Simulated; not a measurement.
# Sn3NiHf, PBE: a self-consistent calculation at fixed positions

Program: an electronic-structure code (development build), plane waves with its own PAW datasets. The cell is a known structure type with other elements put in, at an estimated volume. It was generated, and needn't be a real material.

## Input

Lengths are in Å, energies in eV and positions fractional. Keys for the starting density, mixing and convergence are left out.

```yaml
crystal:
  lattice:
    - [0.0, 4.546673, 0.0]
    - [4.546673, 0.0, 0.0]
    - [2.273336, 2.273336, -5.218122]
  atoms:
    - { symbol: Sn, position: [0.75, 0.25, 0.5] }
    - { symbol: Sn, position: [0.25, 0.75, 0.5] }
    - { symbol: Sn, position: [0.429, 0.429, 0.142] }
    - { symbol: Ni, position: [0.659, 0.659, 0.682] }
    - { symbol: Hf, position: [0.0, 0.0, 0.0] }
kpoints:
  mp_grid: { grid: [4, 4, 4], shift: [0.0, 0.0, 0.0] }
magnetization:
  spin_polarized: false
scf:
  occupations: { method: fermi_dirac }
  lower_state_search: "off"
hamiltonian:
  pseudopotentials: { kind: paw }
  xc: pbe
basis:
  ecutwfc: 420
```

## Result

- Free energy: -39632.4932 eV per cell, -7926.4986 eV per atom (its zero depends on the PAW datasets)
- Energy extrapolated to zero smearing: -39632.4186 eV per cell
- Valence electrons: 86
- k-points at the start of the run: 13
- Spin: not polarised

Electrons near each atom are the smooth valence density's integral over a sphere (radii in Å: Sn 1.40, Ni 1.38, Hf 1.40). The spheres may overlap, only waves up to 11 Å⁻¹ are summed, and the values aren't ionic charges.

| Atom | Electrons |
|---|---|
| Sn 1 | 12.40 |
| Sn 2 | 12.40 |
| Sn 3 | 12.45 |
| Ni 4 | 18.00 |
| Hf 5 | 23.64 |

Long-wave Fourier components of the smooth valence density, as its integral over the cell times exp(-iG·r), in electrons:

| h k l | d, Å | Re | Im |
|---|---|---|---|
| 0 0 1 | 5.218 | -0.13 | 5.99 |
| 0 1 0 | 4.168 | 2.88 | 8.59 |
| 0 1 1 | 4.168 | 2.88 | -8.59 |
| 1 0 0 | 4.168 | 2.88 | 8.59 |
| 1 0 1 | 4.168 | 2.88 | -8.59 |
| 1 1 1 | 3.215 | 23.5 | 0.00 |
| 1 -1 0 | 3.215 | 23.5 | 0.00 |
| 0 1 2 | 2.763 | 27.5 | 5.49 |
| 0 1 -1 | 2.763 | 27.5 | -5.49 |
| 1 0 2 | 2.763 | 27.5 | 5.49 |
| 1 0 -1 | 2.763 | 27.5 | -5.49 |
| 1 1 0 | 2.737 | 30.4 | -6.01 |
| 1 1 2 | 2.737 | 30.4 | 6.01 |
| 1 -1 1 | 2.737 | 30.4 | 6.01 |

This state isn't known to be the ground state.
